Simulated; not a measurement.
# Ru2Ge2Ho, PBEsol with spin-orbit coupling: a self-consistent calculation at fixed positions

Program: an electronic-structure code (development build), plane waves with its own PAW datasets. The cell is a known structure type with other elements put in, at an estimated volume. It was generated, and needn't be a real material.

## Input

Lengths are in Å, energies in eV and positions fractional. Keys for the starting density, mixing and convergence are left out.

```yaml
crystal:
  lattice:
    - [0.0, 4.228445, 0.0]
    - [4.228445, 0.0, 0.0]
    - [2.114223, 2.114223, -4.849939]
  atoms:
    - { symbol: Ru, position: [0.75, 0.25, 0.5], spin: 2, spin_axis: [0.37108, 0.37108, -0.85124] }
    - { symbol: Ru, position: [0.25, 0.75, 0.5], spin: 2, spin_axis: [0.37108, 0.37108, -0.85124] }
    - { symbol: Ge, position: [0.369, 0.369, 0.262] }
    - { symbol: Ge, position: [0.631, 0.631, 0.738] }
    - { symbol: Ho, position: [0.0, 0.0, 0.0], spin: 4, spin_axis: [0.37108, 0.37108, -0.85124] }
kpoints:
  mp_grid: { grid: [5, 5, 4], shift: [0.0, 0.0, 0.0] }
magnetization:
  noncollinear: true
  spin_orbit: true
scf:
  occupations: { method: methfessel_paxton, width: 0.2779 }
hamiltonian:
  pseudopotentials: { kind: paw_fr }
  xc: pbesol
basis:
  ecutwfc: 420
```

## Result

- Free energy: -31367.1171 eV per cell, -6273.4234 eV per atom (its zero depends on the PAW datasets)
- Energy extrapolated to zero smearing: -31367.1201 eV per cell
- Valence electrons: 81
- k-points at the start of the run: 33
- Spin: spinor wavefunctions
- Total spin moment of the cell: about (-1.9, -1.9, -2.2) μB

Electrons near each atom are the smooth valence density's integral over a sphere (radii in Å: Ru 1.40, Ge 1.40, Ho 1.40). The spheres may overlap, only waves up to 11 Å⁻¹ are summed, and the values aren't ionic charges. The spin moments are the program's own, under a smooth weight round each atom that overlaps its neighbours', so an atom can show some of a neighbour's spin and they needn't add up to the total.

| Atom | Electrons | Spin moment (x, y, z), μB |
|---|---|---|
| Ru 1 | 15.45 | -0.01, -0.01, -0.01 |
| Ru 2 | 15.45 | -0.01, -0.01, -0.01 |
| Ge 3 | 13.62 | 0.00, 0.00, 0.00 |
| Ge 4 | 13.62 | 0.00, 0.00, 0.00 |
| Ho 5 | 18.83 | -1.82, -1.82, -2.08 |

Long-wave Fourier components of the smooth valence density, as its integral over the cell times exp(-iG·r), in electrons:

| h k l | d, Å | Re | Im |
|---|---|---|---|
| 0 0 1 | 4.850 | -10.8 | 0.00 |
| 0 1 1 | 3.876 | 0.73 | 0.00 |
| 1 0 1 | 3.876 | 0.73 | 0.00 |
| 0 1 0 | 3.876 | 0.73 | 0.00 |
| 1 0 0 | 3.876 | 0.73 | 0.00 |
| 1 -1 0 | 2.990 | 13.5 | 0.00 |
| 1 1 1 | 2.990 | 13.5 | 0.00 |
| 0 1 2 | 2.568 | 25.7 | 0.00 |
| 1 0 2 | 2.568 | 25.7 | 0.00 |
| 0 1 -1 | 2.568 | 25.7 | 0.00 |
| 1 0 -1 | 2.568 | 25.7 | 0.00 |
| 1 1 2 | 2.545 | 26.8 | 0.00 |
| 1 -1 1 | 2.545 | 26.8 | 0.00 |
| 1 -1 -1 | 2.545 | 26.8 | 0.00 |

This state isn't known to be the ground state. An open f shell has many self-consistent states, and a run often ends in a higher one.
